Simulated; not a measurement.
# Ga4Cl8H4, r2SCAN: a self-consistent calculation at fixed positions

Program: an electronic-structure code (development build), plane waves with its own PAW datasets. The cell matches entry 4318449 of the Crystallography Open Database, at 1.016 times its volume per atom.

## Input

Lengths are in Å, energies in eV and positions fractional. Keys for the starting density, mixing and convergence are left out.

```yaml
crystal:
  lattice:
    - [3.11712218, 5.99657272, 0.0]
    - [3.11712218, -5.99657272, 0.0]
    - [0.61048794, 0.0, -9.93019175]
  atoms:
    - { symbol: Ga, position: [0.32971, 0.06703, 0.42199] }
    - { symbol: Ga, position: [0.93297, 0.67029, 0.07801] }
    - { symbol: Ga, position: [0.67029, 0.93297, 0.57801] }
    - { symbol: Ga, position: [0.06703, 0.32971, 0.92199] }
    - { symbol: Cl, position: [0.96452, 0.74296, 0.41871] }
    - { symbol: Cl, position: [0.25704, 0.03548, 0.08129] }
    - { symbol: Cl, position: [0.03548, 0.25704, 0.58129] }
    - { symbol: Cl, position: [0.74296, 0.96452, 0.91871] }
    - { symbol: Cl, position: [0.43754, 0.07492, 0.643] }
    - { symbol: Cl, position: [0.92508, 0.56246, 0.857] }
    - { symbol: Cl, position: [0.56246, 0.92508, 0.357] }
    - { symbol: Cl, position: [0.07492, 0.43754, 0.143] }
    - { symbol: H, position: [0.418, 0.298, 0.367] }
    - { symbol: H, position: [0.702, 0.582, 0.133] }
    - { symbol: H, position: [0.582, 0.702, 0.633] }
    - { symbol: H, position: [0.298, 0.418, 0.867] }
kpoints:
  mp_grid: { grid: [3, 3, 2], shift: [0.5, 0.5, 0.5] }
magnetization:
  spin_polarized: false
scf:
  occupations: { method: gaussian, width: 0.035 }
  lower_state_search: "off"
hamiltonian:
  pseudopotentials: { kind: paw }
  xc: r2scan
basis:
  ecutwfc: 500
```

## Result

- Free energy: -23906.6632 eV per cell, -1494.1665 eV per atom (its zero depends on the PAW datasets)
- Energy extrapolated to zero smearing: -23906.6632 eV per cell
- Valence electrons: 112
- k-points at the start of the run: 6
- Spin: not polarised

Electrons near each atom are the smooth valence density's integral over a sphere (radii in Å: Ga 1.40, Cl 1.28, H 0.66). The spheres may overlap, only waves up to 11 Å⁻¹ are summed, and the values aren't ionic charges.

| Atom | Electrons |
|---|---|
| Ga 1 | 12.41 |
| Ga 2 | 12.41 |
| Ga 3 | 12.41 |
| Ga 4 | 12.41 |
| Cl 5 | 6.26 |
| Cl 6 | 6.26 |
| Cl 7 | 6.26 |
| Cl 8 | 6.26 |
| Cl 9 | 6.26 |
| Cl 10 | 6.26 |
| Cl 11 | 6.26 |
| Cl 12 | 6.26 |
| H 13 | 0.75 |
| H 14 | 0.75 |
| H 15 | 0.75 |
| H 16 | 0.75 |

Long-wave Fourier components of the smooth valence density, as its integral over the cell times exp(-iG·r), in electrons:

| h k l | d, Å | Re | Im |
|---|---|---|---|
| 1 -1 0 | 5.997 | -12.1 | 0.00 |
| 0 1 0 | 5.523 | 18.0 | 0.00 |
| 1 0 0 | 5.523 | 18.0 | 0.00 |
| 1 -1 1 | 5.133 | -20.1 | 0.00 |
| 1 -1 -1 | 5.133 | 20.1 | 0.00 |
| 0 0 2 | 4.965 | 30.6 | 0.00 |
| 0 1 1 | 4.943 | -21.0 | 0.00 |
| 1 0 1 | 4.943 | 21.0 | 0.00 |
| 0 1 -1 | 4.719 | -38.3 | 0.00 |
| 1 0 -1 | 4.719 | 38.3 | 0.00 |
| 1 -1 2 | 3.824 | 2.24 | 0.00 |
| 1 -1 -2 | 3.824 | 2.24 | 0.00 |
| 0 1 2 | 3.797 | 16.4 | 0.00 |
| 1 0 2 | 3.797 | 16.4 | 0.00 |

This state isn't known to be the ground state.
